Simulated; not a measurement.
# Cu3BiS4, a composed functional: a self-consistent calculation at fixed positions

Program: an electronic-structure code (development build), plane waves with its own PAW datasets. The cell is a known structure type with other elements put in, at an estimated volume. It was generated, and needn't be a real material.

## Input

Lengths are in Å, energies in eV and positions fractional. Keys for the starting density, mixing and convergence are left out.

```yaml
crystal:
  lattice:
    - [5.72725565, 0.0, 0.0]
    - [0.0, 5.72725565, 0.0]
    - [0.0, 0.0, 5.72725565]
  atoms:
    - { symbol: Cu, position: [0.5, 0.0, 0.0] }
    - { symbol: Cu, position: [0.0, 0.5, 0.0] }
    - { symbol: Cu, position: [0.0, 0.0, 0.5] }
    - { symbol: Bi, position: [0.0, 0.0, 0.0] }
    - { symbol: S, position: [0.2426, 0.2426, 0.2426] }
    - { symbol: S, position: [0.2426, 0.7574, 0.7574] }
    - { symbol: S, position: [0.7574, 0.7574, 0.2426] }
    - { symbol: S, position: [0.7574, 0.2426, 0.7574] }
kpoints:
  mp_grid: { grid: [3, 3, 3], shift: [0.0, 0.0, 0.0] }
magnetization:
  spin_polarized: false
scf:
  occupations: { method: fermi_dirac }
  lower_state_search: "off"
hamiltonian:
  pseudopotentials: { kind: paw }
  xc: { exchange: rpbe, correlation: vwn5 }
basis:
  ecutwfc: 420
```

## Result

- Free energy: -36187.7081 eV per cell, -4523.4635 eV per atom (its zero depends on the PAW datasets)
- Energy extrapolated to zero smearing: -36187.6381 eV per cell
- Valence electrons: 96
- k-points at the start of the run: 4
- Spin: not polarised

Electrons near each atom are the smooth valence density's integral over a sphere (radii in Å: Cu 1.40, Bi 1.40, S 1.32). The spheres may overlap, only waves up to 11 Å⁻¹ are summed, and the values aren't ionic charges.

| Atom | Electrons |
|---|---|
| Cu 1 | 18.50 |
| Cu 2 | 18.50 |
| Cu 3 | 18.50 |
| Bi 4 | 13.05 |
| S 5 | 5.40 |
| S 6 | 5.40 |
| S 7 | 5.40 |
| S 8 | 5.40 |

Long-wave Fourier components of the smooth valence density, as its integral over the cell times exp(-iG·r), in electrons:

| h k l | d, Å | Re | Im |
|---|---|---|---|
| 0 0 1 | 5.727 | 30.4 | 0.00 |
| 0 1 0 | 5.727 | 30.4 | 0.00 |
| 1 0 0 | 5.727 | 30.4 | 0.00 |
| 0 1 1 | 4.050 | -6.17 | 0.00 |
| 0 1 -1 | 4.050 | -6.17 | 0.00 |
| 1 0 1 | 4.050 | -6.17 | 0.00 |
| 1 0 -1 | 4.050 | -6.17 | 0.00 |
| 1 1 0 | 4.050 | -6.17 | 0.00 |
| 1 -1 0 | 4.050 | -6.17 | 0.00 |
| 1 1 1 | 3.307 | -36.9 | 12.3 |
| 1 1 -1 | 3.307 | -36.9 | -12.3 |
| 1 -1 1 | 3.307 | -36.9 | -12.3 |
| 1 -1 -1 | 3.307 | -36.9 | 12.3 |
| 0 0 2 | 2.864 | 40.8 | 0.00 |

This state isn't known to be the ground state.
